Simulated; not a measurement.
# I2Cd4As6, r2SCAN: a self-consistent calculation at fixed positions

Program: an electronic-structure code (development build), plane waves with its own PAW datasets. The cell is a slab in vacuum. It was generated, and needn't be a real material.

## Input

Lengths are in Å, energies in eV and positions fractional. Keys for the starting density, mixing and convergence are left out.

```yaml
crystal:
  lattice:
    - [7.844661, 0.0, 0.0]
    - [0.713997, 6.273939, 0.0]
    - [0.0, 0.0, 21.89472005]
  atoms:
    - { symbol: I, position: [0.963457, 0.618402, 0.39602692] }
    - { symbol: I, position: [0.534724, 0.749745, 0.61177855] }
    - { symbol: Cd, position: [0.033483, 0.111811, 0.38822145] }
    - { symbol: Cd, position: [0.553768, 0.810053, 0.46427875] }
    - { symbol: Cd, position: [0.017396, 0.567969, 0.52770566] }
    - { symbol: Cd, position: [0.512534, 0.215171, 0.59566523] }
    - { symbol: As, position: [0.720351, 0.136057, 0.44877762] }
    - { symbol: As, position: [0.235344, 0.99833, 0.47627014] }
    - { symbol: As, position: [0.030346, 0.939746, 0.55597466] }
    - { symbol: As, position: [0.510117, 0.413575, 0.44174172] }
    - { symbol: As, position: [0.299353, 0.326209, 0.52177914] }
    - { symbol: As, position: [0.80008, 0.206347, 0.54507191] }
kpoints:
  mp_grid: { grid: [3, 3, 1], shift: [0.5, 0.5, 0.0] }
magnetization:
  spin_polarized: false
scf:
  occupations: { method: fermi_dirac }
  lower_state_search: "off"
hamiltonian:
  pseudopotentials: { kind: paw }
  xc: r2scan
efield:
  axis: 3
  dipole_correction: true
basis:
  ecutwfc: 500
```

## Result

- Free energy: -77315.7568 eV per cell, -6442.9797 eV per atom (its zero depends on the PAW datasets)
- Energy extrapolated to zero smearing: -77315.7393 eV per cell
- Valence electrons: 204
- k-points at the start of the run: 5
- Spin: not polarised

Electrons near each atom are the smooth valence density's integral over a sphere (radii in Å: I 1.40, Cd 1.40, As 1.40). The spheres may overlap, only waves up to 11 Å⁻¹ are summed, and the values aren't ionic charges.

| Atom | Electrons |
|---|---|
| I 1 | 15.10 |
| I 2 | 15.09 |
| Cd 3 | 18.62 |
| Cd 4 | 18.75 |
| Cd 5 | 18.80 |
| Cd 6 | 18.81 |
| As 7 | 14.40 |
| As 8 | 14.20 |
| As 9 | 14.22 |
| As 10 | 14.17 |
| As 11 | 14.30 |
| As 12 | 14.34 |

Long-wave Fourier components of the smooth valence density, as its integral over the cell times exp(-iG·r), in electrons:

| h k l | d, Å | Re | Im |
|---|---|---|---|
| 0 0 1 | 21.895 | -182 | -2.83 |
| 0 0 2 | 10.947 | 126 | 4.05 |
| 1 0 0 | 7.794 | -0.96 | 6.66 |
| 1 0 1 | 7.343 | 1.26 | -27.6 |
| 1 0 -1 | 7.343 | 1.29 | 18.0 |
| 0 0 3 | 7.298 | -58.4 | -3.00 |
| 1 0 2 | 6.349 | -2.95 | 28.7 |
| 1 0 -2 | 6.349 | -0.63 | -29.2 |
| 0 1 0 | 6.274 | 17.5 | -16.7 |
| 0 1 1 | 6.031 | -16.1 | 15.5 |
| 0 1 -1 | 6.031 | -14.2 | 16.0 |
| 0 0 4 | 5.474 | 3.62 | 0.33 |
| 0 1 2 | 5.443 | 8.43 | -11.9 |
| 0 1 -2 | 5.443 | 9.96 | -13.5 |

This state isn't known to be the ground state.
